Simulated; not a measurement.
# Rh3SmBCd6Nb2, r2SCAN: a self-consistent calculation at fixed positions

Program: an electronic-structure code (development build), plane waves with its own PAW datasets. The cell is a stack of two films. It was generated, and needn't be a real material.

## Input

Lengths are in Å, energies in eV and positions fractional. Keys for the starting density, mixing and convergence are left out.

```yaml
crystal:
  lattice:
    - [4.367943, 0.020239, -0.005601]
    - [-0.020239, -4.281466, -0.021343]
    - [-0.017378, 0.066224, 13.180419]
  atoms:
    - { symbol: Rh, position: [0.669082, 0.607422, 0.077627] }
    - { symbol: Rh, position: [0.662804, 0.106405, 0.239413] }
    - { symbol: Rh, position: [0.155475, 0.623141, 0.23909] }
    - { symbol: Sm, position: [0.16305, 0.111154, 0.083386] }
    - { symbol: B, position: [0.655392, 0.608216, 0.244022] }
    - { symbol: Cd, position: [0.375692, 0.893747, 0.407397] }
    - { symbol: Cd, position: [0.371951, 0.914257, 0.739317] }
    - { symbol: Cd, position: [0.876893, 0.90162, 0.575103] }
    - { symbol: Cd, position: [0.88048, 0.904236, 0.898986] }
    - { symbol: Cd, position: [0.859886, 0.386854, 0.407419] }
    - { symbol: Cd, position: [0.87026, 0.405062, 0.73236] }
    - { symbol: Nb, position: [0.373684, 0.4095, 0.569554] }
    - { symbol: Nb, position: [0.365095, 0.383835, 0.897241] }
kpoints:
  mp_grid: { grid: [4, 4, 2], shift: [0.5, 0.5, 0.5] }
magnetization:
  spin_polarized: false
scf:
  occupations: { method: fermi_dirac, width: 0.0652 }
  lower_state_search: standard
hamiltonian:
  pseudopotentials: { kind: paw }
  xc: r2scan
basis:
  ecutwfc: 500
```

## Result

- Free energy: -86391.4129 eV per cell, -6645.4933 eV per atom (its zero depends on the PAW datasets)
- Valence electrons: 216
- Spin: not polarised

Electrons near each atom are the smooth valence density's integral over a sphere (radii in Å: Rh 1.40, Sm 1.40, B 1.15, Cd 1.40, Nb 1.40). The spheres may overlap, only waves up to 11 Å⁻¹ are summed, and the values aren't ionic charges.

| Atom | Electrons |
|---|---|
| Rh 1 | 16.23 |
| Rh 2 | 16.41 |
| Rh 3 | 16.35 |
| Sm 4 | 13.81 |
| B 5 | 2.98 |
| Cd 6 | 18.87 |
| Cd 7 | 18.88 |
| Cd 8 | 18.86 |
| Cd 9 | 18.91 |
| Cd 10 | 18.89 |
| Cd 11 | 18.86 |
| Nb 12 | 11.07 |
| Nb 13 | 11.10 |

Long-wave Fourier components of the smooth valence density, as its integral over the cell times exp(-iG·r), in electrons:

| h k l | d, Å | Re | Im |
|---|---|---|---|
| 0 0 1 | 13.180 | -8.79 | -0.71 |
| 0 0 2 | 6.590 | -12.5 | 2.84 |
| 0 0 3 | 4.393 | -3.55 | -10.7 |
| 1 0 0 | 4.368 | 8.37 | 14.1 |
| 0 1 0 | 4.281 | 10.5 | 9.52 |
| 1 0 -1 | 4.149 | 1.73 | -7.15 |
| 1 0 1 | 4.143 | -1.64 | 6.92 |
| 0 1 -1 | 4.084 | -0.10 | -7.14 |
| 0 1 1 | 4.060 | -2.01 | 8.68 |
| 1 0 -2 | 3.645 | 2.47 | 4.85 |
| 1 0 2 | 3.636 | 5.72 | 3.82 |
| 0 1 -2 | 3.607 | 1.97 | -1.16 |
| 0 1 2 | 3.574 | 4.70 | 6.83 |
| 0 0 4 | 3.295 | -1.93 | 9.28 |

This state isn't known to be the ground state.
